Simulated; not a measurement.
# CuKCa2O2, PBE: a self-consistent calculation at fixed positions

Program: an electronic-structure code (development build), plane waves with its own PAW datasets. The cell is disordered. It was generated, and needn't be a real material.

## Input

Lengths are in Å, energies in eV and positions fractional. Keys for the starting density, mixing and convergence are left out.

```yaml
crystal:
  lattice:
    - [5.571434, -0.014889, -0.231234]
    - [-0.289463, 5.401149, 0.181988]
    - [0.800716, -0.307421, 3.7332]
  atoms:
    - { symbol: Cu, position: [0.274639, 0.200288, 0.526955] }
    - { symbol: K, position: [0.793812, 0.981169, 0.363039] }
    - { symbol: Ca, position: [0.096478, 0.516758, 0.109918] }
    - { symbol: Ca, position: [0.608174, 0.395943, 0.936122] }
    - { symbol: O, position: [0.395433, 0.907661, 0.780367] }
    - { symbol: O, position: [0.084928, 0.876667, 0.78239] }
kpoints:
  mp_grid: { grid: [4, 4, 5], shift: [0.5, 0.5, 0.5] }
magnetization:
  spin_polarized: false
scf:
  occupations: { method: fermi_dirac }
  lower_state_search: "off"
hamiltonian:
  pseudopotentials: { kind: paw }
  xc: pbe
basis:
  ecutwfc: 420
```

## Result

- Free energy: -12927.0496 eV per cell, -2154.5083 eV per atom (its zero depends on the PAW datasets)
- Energy extrapolated to zero smearing: -12926.9850 eV per cell
- Valence electrons: 60
- k-points at the start of the run: 40
- Spin: not polarised

Electrons near each atom are the smooth valence density's integral over a sphere (radii in Å: Cu 1.40, K 1.40, Ca 1.40, O 0.95). The spheres may overlap, only waves up to 11 Å⁻¹ are summed, and the values aren't ionic charges.

| Atom | Electrons |
|---|---|
| Cu 1 | 18.56 |
| K 2 | 8.01 |
| Ca 3 | 8.58 |
| Ca 4 | 8.53 |
| O 5 | 5.46 |
| O 6 | 5.49 |

Long-wave Fourier components of the smooth valence density, as its integral over the cell times exp(-iG·r), in electrons:

| h k l | d, Å | Re | Im |
|---|---|---|---|
| 1 0 0 | 5.490 | 0.04 | -16.0 |
| 0 1 0 | 5.396 | 6.70 | -12.8 |
| 1 -1 0 | 3.945 | 8.74 | -10.1 |
| 0 0 1 | 3.771 | -6.68 | 6.25 |
| 1 1 0 | 3.759 | -10.1 | 4.25 |
| 1 0 1 | 3.381 | 9.08 | 4.93 |
| 0 1 -1 | 3.166 | -14.0 | 6.42 |
| 0 1 1 | 3.022 | -15.6 | 17.2 |
| 1 -1 1 | 2.966 | -4.42 | 0.62 |
| 1 0 -1 | 2.893 | -6.25 | 16.2 |
| 1 1 1 | 2.774 | 24.4 | 5.39 |
| 2 0 0 | 2.745 | -10.9 | -2.75 |
| 0 2 0 | 2.698 | 1.19 | 5.05 |
| 1 1 -1 | 2.563 | 6.49 | -2.84 |

This state isn't known to be the ground state.
